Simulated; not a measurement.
# Fe2Zr2Ge2, PBE: a self-consistent calculation at fixed positions

Program: an electronic-structure code (development build), plane waves with its own PAW datasets. The cell is a known structure type with other elements put in, then strained and with its atoms displaced. It was generated, and needn't be a real material.

## Input

Lengths are in Å, energies in eV and positions fractional. Keys for the starting density, mixing and convergence are left out.

```yaml
crystal:
  lattice:
    - [-0.018072, 3.779226, 0.029304]
    - [5.117409, -1.914163, 0.103489]
    - [-1.291358, 1.855261, -5.016195]
  atoms:
    - { symbol: Fe, position: [0.165779, 0.769416, 0.373519] }
    - { symbol: Fe, position: [0.790971, 0.226218, 0.575634] }
    - { symbol: Zr, position: [0.368886, 0.657417, 0.768775] }
    - { symbol: Zr, position: [0.55569, 0.348634, 0.197426] }
    - { symbol: Ge, position: [0.036674, 0.111294, 0.847372] }
    - { symbol: Ge, position: [0.896072, 0.898333, 0.183635] }
kpoints:
  mp_grid: { grid: [5, 4, 4], shift: [0.5, 0.0, 0.5] }
magnetization:
  spin_polarized: false
scf:
  occupations: { method: fermi_dirac }
  lower_state_search: "off"
hamiltonian:
  pseudopotentials: { kind: paw }
  xc: pbe
basis:
  ecutwfc: 420
```

## Result

- Free energy: -25919.1036 eV per cell, -4319.8506 eV per atom (its zero depends on the PAW datasets)
- Energy extrapolated to zero smearing: -25919.0022 eV per cell
- Valence electrons: 84
- k-points at the start of the run: 40
- Spin: not polarised

Electrons near each atom are the smooth valence density's integral over a sphere (radii in Å: Fe 1.40, Zr 1.40, Ge 1.40). The spheres may overlap, only waves up to 11 Å⁻¹ are summed, and the values aren't ionic charges.

| Atom | Electrons |
|---|---|
| Fe 1 | 16.03 |
| Fe 2 | 15.85 |
| Zr 3 | 10.07 |
| Zr 4 | 10.15 |
| Ge 5 | 13.47 |
| Ge 6 | 13.79 |

Long-wave Fourier components of the smooth valence density, as its integral over the cell times exp(-iG·r), in electrons:

| h k l | d, Å | Re | Im |
|---|---|---|---|
| 0 0 1 | 4.999 | -6.63 | -4.36 |
| 0 1 0 | 4.921 | 12.3 | -0.34 |
| 0 1 -1 | 4.103 | -11.0 | 1.10 |
| 1 0 0 | 3.435 | 16.8 | 2.56 |
| 1 -1 1 | 3.430 | 2.78 | -1.14 |
| 1 -1 0 | 3.257 | -1.29 | 2.22 |
| 1 0 1 | 3.204 | 1.00 | -2.57 |
| 0 1 1 | 3.113 | 17.8 | -1.39 |
| 1 0 -1 | 2.564 | -0.73 | -0.63 |
| 1 -2 1 | 2.538 | 19.1 | 6.71 |
| 1 -1 2 | 2.534 | -11.7 | -0.44 |
| 0 1 -2 | 2.519 | 11.1 | -10.7 |
| 1 1 0 | 2.517 | 35.5 | 6.22 |
| 0 0 2 | 2.500 | -11.2 | 1.88 |

This state isn't known to be the ground state.
